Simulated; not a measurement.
# DyBrBi2O4, PBE: a self-consistent calculation at fixed positions

Program: an electronic-structure code (development build), plane waves with its own PAW datasets. The cell is disordered. It was generated, and needn't be a real material.

## Input

Lengths are in Å, energies in eV and positions fractional. Keys for the starting density, mixing and convergence are left out.

```yaml
crystal:
  lattice:
    - [5.213504, 0.029565, -0.955157]
    - [-0.065922, 4.943192, 0.039057]
    - [0.385679, -0.864463, 5.376264]
  atoms:
    - { symbol: Dy, position: [0.220504, 0.891378, 0.813166] }
    - { symbol: Br, position: [0.028355, 0.42223, 0.043033] }
    - { symbol: Bi, position: [0.562532, 0.987135, 0.375504] }
    - { symbol: Bi, position: [0.541706, 0.436267, 0.071972] }
    - { symbol: O, position: [0.95914, 0.746046, 0.357232] }
    - { symbol: O, position: [0.718743, 0.7728, 0.800558] }
    - { symbol: O, position: [0.744057, 0.448992, 0.50693] }
    - { symbol: O, position: [0.273874, 0.528738, 0.404837] }
kpoints:
  mp_grid: { grid: [4, 4, 4], shift: [0.0, 0.5, 0.5] }
magnetization:
  spin_polarized: false
scf:
  occupations: { method: fermi_dirac }
  lower_state_search: "off"
hamiltonian:
  pseudopotentials: { kind: paw }
  xc: pbe
basis:
  ecutwfc: 420
```

## Result

- Free energy: -40437.5612 eV per cell, -5054.6951 eV per atom (its zero depends on the PAW datasets)
- Energy extrapolated to zero smearing: -40437.1062 eV per cell
- Valence electrons: 81
- k-points at the start of the run: 32
- Spin: not polarised

Electrons near each atom are the smooth valence density's integral over a sphere (radii in Å: Dy 1.40, Br 1.40, Bi 1.40, O 0.95). The spheres may overlap, only waves up to 11 Å⁻¹ are summed, and the values aren't ionic charges.

| Atom | Electrons |
|---|---|
| Dy 1 | 17.79 |
| Br 2 | 6.29 |
| Bi 3 | 12.73 |
| Bi 4 | 12.88 |
| O 5 | 5.43 |
| O 6 | 5.40 |
| O 7 | 5.35 |
| O 8 | 5.44 |

Long-wave Fourier components of the smooth valence density, as the integral over the cell of the density times exp(-iG·r), in electrons:

| h k l | d, Å | Re | Im |
|---|---|---|---|
| 0 0 1 | 5.362 | 1.97 | -1.35 |
| 1 0 0 | 5.267 | -10.8 | -2.85 |
| 0 1 0 | 4.885 | -0.66 | 14.4 |
| 1 0 -1 | 3.986 | -10.0 | -14.8 |
| 0 1 -1 | 3.923 | 5.57 | -14.9 |
| 1 -1 0 | 3.629 | -6.38 | -14.5 |
| 1 0 1 | 3.564 | 9.57 | 0.73 |
| 1 1 0 | 3.536 | 4.63 | -1.72 |
| 0 1 1 | 3.364 | -13.2 | 8.53 |
| 1 1 -1 | 3.242 | -5.72 | -15.2 |
| 1 -1 1 | 3.058 | 17.3 | -5.52 |
| 1 -1 -1 | 2.955 | -0.90 | -6.01 |
| 1 1 1 | 2.728 | 23.6 | 0.60 |
| 0 0 2 | 2.681 | -0.38 | 18.5 |

This state isn't known to be the ground state. Spin polarisation was switched off, and a magnetic state may lie much lower.
